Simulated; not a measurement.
# Rh4Ti4As4, r2SCAN: a self-consistent calculation at fixed positions

Program: an electronic-structure code (development build), plane waves with its own PAW datasets. The cell is a slab in vacuum. It was generated, and needn't be a real material.

## Input

Lengths are in Å, energies in eV and positions fractional. Keys for the starting density, mixing and convergence are left out.

```yaml
crystal:
  lattice:
    - [7.336659, 0.0, 0.0]
    - [-0.009608, 7.293147, 0.0]
    - [0.0, 0.0, 19.86551452]
  atoms:
    - { symbol: Rh, position: [0.845036, 0.070613, 0.42787716] }
    - { symbol: Rh, position: [0.559361, 0.565673, 0.47165873] }
    - { symbol: Rh, position: [0.204248, 0.430222, 0.50476529] }
    - { symbol: Rh, position: [0.917073, 0.939694, 0.55667834] }
    - { symbol: Ti, position: [0.92296, 0.6791, 0.44876821] }
    - { symbol: Ti, position: [0.473923, 0.193416, 0.45197863] }
    - { symbol: Ti, position: [0.29384, 0.814819, 0.52620159] }
    - { symbol: Ti, position: [0.846479, 0.308756, 0.53902946] }
    - { symbol: As, position: [0.135202, 0.115979, 0.48932319] }
    - { symbol: As, position: [0.9996, 0.626041, 0.57212284] }
    - { symbol: As, position: [0.503209, 0.385665, 0.56970514] }
    - { symbol: As, position: [0.633014, 0.865202, 0.49208482] }
kpoints:
  mp_grid: { grid: [3, 3, 1], shift: [0.5, 0.0, 0.0] }
magnetization:
  spin_polarized: false
scf:
  occupations: { method: fermi_dirac }
  lower_state_search: "off"
hamiltonian:
  pseudopotentials: { kind: paw }
  xc: r2scan
efield:
  axis: 3
  dipole_correction: true
basis:
  ecutwfc: 500
```

## Result

- Free energy: -55134.2307 eV per cell, -4594.5192 eV per atom (its zero depends on the PAW datasets)
- Energy extrapolated to zero smearing: -55134.0272 eV per cell
- Valence electrons: 176
- k-points at the start of the run: 5
- Spin: not polarised

Electrons near each atom are the smooth valence density's integral over a sphere (radii in Å: Rh 1.40, Ti 1.40, As 1.40). The spheres may overlap, only waves up to 11 Å⁻¹ are summed, and the values aren't ionic charges.

| Atom | Electrons |
|---|---|
| Rh 1 | 16.18 |
| Rh 2 | 16.36 |
| Rh 3 | 16.35 |
| Rh 4 | 16.36 |
| Ti 5 | 10.62 |
| Ti 6 | 10.59 |
| Ti 7 | 10.63 |
| Ti 8 | 10.64 |
| As 9 | 14.45 |
| As 10 | 14.32 |
| As 11 | 14.10 |
| As 12 | 14.45 |

Long-wave Fourier components of the smooth valence density, as its integral over the cell times exp(-iG·r), in electrons:

| h k l | d, Å | Re | Im |
|---|---|---|---|
| 0 0 1 | 19.866 | -166 | 4.69 |
| 0 0 2 | 9.933 | 139 | -7.95 |
| 1 0 0 | 7.337 | 14.1 | 13.4 |
| 0 1 0 | 7.293 | -1.17 | 0.04 |
| 1 0 1 | 6.882 | -7.64 | -6.22 |
| 1 0 -1 | 6.882 | -16.9 | -15.9 |
| 0 1 1 | 6.846 | -2.12 | -8.95 |
| 0 1 -1 | 6.846 | 4.43 | 8.44 |
| 0 0 3 | 6.622 | -102 | 8.83 |
| 1 0 2 | 5.901 | -0.95 | -4.45 |
| 1 0 -2 | 5.901 | 15.3 | 13.9 |
| 0 1 2 | 5.879 | 4.44 | 15.5 |
| 0 1 -2 | 5.879 | -6.70 | -13.9 |
| 1 -1 0 | 5.176 | 27.2 | 6.23 |

This state isn't known to be the ground state.
